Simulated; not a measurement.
# Cu2S2Co2O2, r2SCAN: a self-consistent calculation at fixed positions

Program: an electronic-structure code (development build), plane waves with its own PAW datasets. The cell is a known structure type with other elements put in, at an estimated volume. It was generated, and needn't be a real material.

## Input

Lengths are in Å, energies in eV and positions fractional. Keys for the starting density, mixing and convergence are left out.

```yaml
crystal:
  lattice:
    - [3.780617, 0.0, 0.0]
    - [0.0, 3.780617, 0.0]
    - [0.0, 0.0, 8.551618]
  atoms:
    - { symbol: Cu, position: [0.75, 0.25, 0.5] }
    - { symbol: Cu, position: [0.25, 0.75, 0.5] }
    - { symbol: S, position: [0.25, 0.25, 0.3442] }
    - { symbol: S, position: [0.75, 0.75, 0.6558] }
    - { symbol: Co, position: [0.25, 0.75, 0.0] }
    - { symbol: Co, position: [0.75, 0.25, 0.0] }
    - { symbol: O, position: [0.25, 0.25, 0.9256] }
    - { symbol: O, position: [0.75, 0.75, 0.0744] }
kpoints:
  mp_grid: { grid: [5, 5, 2], shift: [0.5, 0.5, 0.0] }
magnetization:
  spin_polarized: false
scf:
  occupations: { method: fermi_dirac }
  lower_state_search: "off"
hamiltonian:
  pseudopotentials: { kind: paw }
  xc: r2scan
basis:
  ecutwfc: 500
```

## Result

- Free energy: -26470.5428 eV per cell, -3308.8178 eV per atom (its zero depends on the PAW datasets)
- Energy extrapolated to zero smearing: -26470.3587 eV per cell
- Valence electrons: 96
- k-points at the start of the run: 12
- Spin: not polarised

Electrons near each atom are the smooth valence density's integral over a sphere (radii in Å: Cu 1.40, S 1.32, Co 1.39, O 0.95). The spheres may overlap, only waves up to 11 Å⁻¹ are summed, and the values aren't ionic charges.

| Atom | Electrons |
|---|---|
| Cu 1 | 18.86 |
| Cu 2 | 18.86 |
| S 3 | 5.35 |
| S 4 | 5.35 |
| Co 5 | 16.79 |
| Co 6 | 16.79 |
| O 7 | 5.63 |
| O 8 | 5.63 |

Long-wave Fourier components of the smooth valence density, as its integral over the cell times exp(-iG·r), in electrons:

| h k l | d, Å | Re | Im |
|---|---|---|---|
| 0 0 1 | 8.552 | 0.18 | 0.00 |
| 0 0 2 | 4.276 | 64.5 | 0.00 |
| 0 1 1 | 3.458 | -0.94 | 0.00 |
| 0 1 -1 | 3.458 | 0.94 | 0.00 |
| 1 0 1 | 3.458 | -0.94 | 0.00 |
| 1 0 -1 | 3.458 | 0.94 | 0.00 |
| 0 0 3 | 2.850 | 1.86 | 0.00 |
| 0 1 2 | 2.832 | 11.2 | 0.00 |
| 0 1 -2 | 2.832 | -11.2 | 0.00 |
| 1 0 2 | 2.832 | 11.2 | 0.00 |
| 1 0 -2 | 2.832 | -11.2 | 0.00 |
| 1 1 0 | 2.673 | 38.8 | 0.00 |
| 1 -1 0 | 2.673 | -38.8 | 0.00 |
| 1 1 1 | 2.551 | -8.76 | 0.00 |

This state isn't known to be the ground state.
